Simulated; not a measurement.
# In4Se4, r2SCAN: a self-consistent calculation at fixed positions

Program: an electronic-structure code (development build), plane waves with its own PAW datasets. The cell is a known structure type with other elements put in, at an estimated volume. It was generated, and needn't be a real material.

## Input

Lengths are in Å, energies in eV and positions fractional. Keys for the starting density, mixing and convergence are left out.

```yaml
crystal:
  lattice:
    - [4.045373, 0.0, 0.0]
    - [0.0, 11.275103, 0.0]
    - [-0.062005, 0.0, 4.036943]
  atoms:
    - { symbol: In, position: [0.055, 0.1191, 0.962] }
    - { symbol: In, position: [0.445, 0.6191, 0.538] }
    - { symbol: In, position: [0.945, 0.8809, 0.038] }
    - { symbol: In, position: [0.555, 0.3809, 0.462] }
    - { symbol: Se, position: [0.019, 0.359, 0.999] }
    - { symbol: Se, position: [0.481, 0.859, 0.501] }
    - { symbol: Se, position: [0.981, 0.641, 0.001] }
    - { symbol: Se, position: [0.519, 0.141, 0.499] }
kpoints:
  mp_grid: { grid: [5, 2, 5], shift: [0.0, 0.0, 0.5] }
magnetization:
  spin_polarized: false
scf:
  occupations: { method: fermi_dirac }
  lower_state_search: "off"
hamiltonian:
  pseudopotentials: { kind: paw }
  xc: r2scan
basis:
  ecutwfc: 500
```

## Result

- Free energy: -44364.2657 eV per cell, -5545.5332 eV per atom (its zero depends on the PAW datasets)
- Energy extrapolated to zero smearing: -44364.2493 eV per cell
- Valence electrons: 116
- k-points at the start of the run: 26
- Spin: not polarised

Electrons near each atom are the smooth valence density's integral over a sphere (radii in Å: In 1.40, Se 1.40). The spheres may overlap, only waves up to 11 Å⁻¹ are summed, and the values aren't ionic charges.

| Atom | Electrons |
|---|---|
| In 1 | 11.42 |
| In 2 | 11.42 |
| In 3 | 11.42 |
| In 4 | 11.42 |
| Se 5 | 15.10 |
| Se 6 | 15.10 |
| Se 7 | 15.10 |
| Se 8 | 15.10 |

Long-wave Fourier components of the smooth valence density, as its integral over the cell times exp(-iG·r), in electrons:

| h k l | d, Å | Re | Im |
|---|---|---|---|
| 0 2 0 | 5.638 | -8.03 | 0.00 |
| 1 1 0 | 3.807 | -6.41 | 0.00 |
| 1 -1 0 | 3.807 | -6.41 | 0.00 |
| 0 1 1 | 3.801 | -5.83 | 0.00 |
| 0 1 -1 | 3.801 | -5.83 | 0.00 |
| 1 2 0 | 3.287 | -5.56 | 0.00 |
| 1 -2 0 | 3.287 | 5.56 | 0.00 |
| 0 2 1 | 3.282 | 7.36 | 0.00 |
| 0 2 -1 | 3.282 | -7.36 | 0.00 |
| 1 0 -1 | 2.880 | 66.6 | 0.00 |
| 1 0 1 | 2.836 | 70.4 | 0.00 |
| 0 4 0 | 2.819 | -66.4 | 0.00 |
| 1 1 -1 | 2.790 | -14.6 | 0.00 |
| 1 -1 -1 | 2.790 | 14.6 | 0.00 |

This state isn't known to be the ground state.
